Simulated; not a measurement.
# BP, PBE: a self-consistent calculation at fixed positions

Program: an electronic-structure code (development build), plane waves with its own PAW datasets. The cell is a known structure type with other elements put in, then strained and with its atoms displaced. It was generated, and needn't be a real material.

## Input

Lengths are in Å, energies in eV and positions fractional. Keys for the starting density, mixing and convergence are left out.

```yaml
crystal:
  lattice:
    - [-0.077801, 2.241246, 2.334156]
    - [2.214907, -0.05206, 2.308415]
    - [2.176792, 2.177389, -0.013944]
  atoms:
    - { symbol: B, position: [9.0e-05, 0.002635, 0.025051] }
    - { symbol: P, position: [0.241798, 0.292944, 0.241977] }
kpoints:
  mp_grid: { grid: [7, 7, 7], shift: [0.0, 0.5, 0.5] }
magnetization:
  spin_polarized: false
scf:
  occupations: { method: gaussian, width: 0.1924 }
  lower_state_search: "off"
hamiltonian:
  pseudopotentials: { kind: paw }
  xc: pbe
basis:
  ecutwfc: 420
```

## Result

- Free energy: -912.2522 eV per cell, -456.1261 eV per atom (its zero depends on the PAW datasets)
- Energy extrapolated to zero smearing: -912.2521 eV per cell
- Valence electrons: 8
- k-points at the start of the run: 172
- Spin: not polarised

Electrons near each atom are the smooth valence density's integral over a sphere (radii in Å: B 1.15, P 1.39). The spheres may overlap, only waves up to 11 Å⁻¹ are summed, and the values aren't ionic charges.

| Atom | Electrons |
|---|---|
| B 1 | 3.31 |
| P 2 | 5.22 |

Long-wave Fourier components of the smooth valence density, as its integral over the cell times exp(-iG·r), in electrons:

| h k l | d, Å | Re | Im |
|---|---|---|---|
| 1 0 0 | 2.681 | 1.31 | -1.37 |
| 0 1 0 | 2.641 | 0.87 | -1.30 |
| 0 0 1 | 2.579 | 1.18 | -1.38 |
| 1 1 1 | 2.558 | 1.31 | 0.97 |
| 1 1 0 | 2.328 | 0.04 | 0.14 |
| 1 0 1 | 2.233 | 0.05 | -0.20 |
| 0 1 1 | 2.232 | 0.07 | 0.03 |
| 1 0 -1 | 1.625 | 0.09 | 0.02 |
| 1 -1 0 | 1.621 | 0.04 | -0.05 |
| 2 1 1 | 1.615 | 0.04 | -0.03 |
| 0 1 -1 | 1.608 | 0.01 | 0.06 |
| 1 2 1 | 1.597 | -0.04 | 0.04 |
| 1 1 2 | 1.539 | -0.06 | -0.02 |
| 2 1 0 | 1.409 | -0.09 | -0.24 |

This state isn't known to be the ground state.
